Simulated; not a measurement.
# SnPr3, PBE: a self-consistent calculation at fixed positions

Program: an electronic-structure code (development build), plane waves with its own PAW datasets. The cell is strained, with displaced atoms. It was generated, and needn't be a real material.

## Input

Lengths are in Å, energies in eV and positions fractional. Keys for the starting density, mixing and convergence are left out.

```yaml
crystal:
  lattice:
    - [5.043447, -0.119417, 0.015766]
    - [-0.119417, 5.205931, -0.093994]
    - [0.015766, -0.093994, 5.138655]
  atoms:
    - { symbol: Sn, position: [0.99041, 0.987663, 0.986996] }
    - { symbol: Pr, position: [0.00959, 0.492421, 0.499734] }
    - { symbol: Pr, position: [0.470356, 0.991567, 0.494176] }
    - { symbol: Pr, position: [0.505292, 0.524489, 0.010976] }
kpoints:
  mp_grid: { grid: [4, 4, 4], shift: [0.0, 0.0, 0.0] }
magnetization:
  spin_polarized: false
scf:
  occupations: { method: fermi_dirac }
  lower_state_search: "off"
hamiltonian:
  pseudopotentials: { kind: paw }
  xc: pbe
basis:
  ecutwfc: 420
```

## Result

- Free energy: -26827.6381 eV per cell, -6706.9095 eV per atom (its zero depends on the PAW datasets)
- Energy extrapolated to zero smearing: -26826.9905 eV per cell
- Valence electrons: 53
- k-points at the start of the run: 36
- Spin: not polarised

Electrons near each atom are the smooth valence density's integral over a sphere (radii in Å: Sn 1.40, Pr 1.40). The spheres may overlap, only waves up to 11 Å⁻¹ are summed, and the values aren't ionic charges.

| Atom | Electrons |
|---|---|
| Sn 1 | 12.19 |
| Pr 2 | 10.44 |
| Pr 3 | 10.43 |
| Pr 4 | 10.43 |

Long-wave Fourier components of the smooth valence density, as its integral over the cell times exp(-iG·r), in electrons:

| h k l | d, Å | Re | Im |
|---|---|---|---|
| 0 1 0 | 5.199 | 2.04 | 2.43 |
| 0 0 1 | 5.136 | 1.92 | -0.08 |
| 1 0 0 | 5.039 | 2.12 | -1.32 |
| 0 1 -1 | 3.722 | 2.49 | 0.77 |
| 1 -1 0 | 3.705 | 2.52 | 0.54 |
| 1 0 1 | 3.606 | 2.29 | 4.03 |
| 0 1 1 | 3.590 | 2.61 | 2.74 |
| 1 0 -1 | 3.588 | 2.46 | 1.02 |
| 1 1 0 | 3.537 | 2.53 | -1.53 |
| 1 -1 1 | 3.048 | 25.2 | 1.19 |
| 1 -1 -1 | 2.964 | 24.2 | 0.16 |
| 1 1 -1 | 2.942 | 24.0 | 0.82 |
| 1 1 1 | 2.885 | 23.0 | 1.74 |
| 0 2 0 | 2.599 | 20.1 | 0.61 |

This state isn't known to be the ground state.
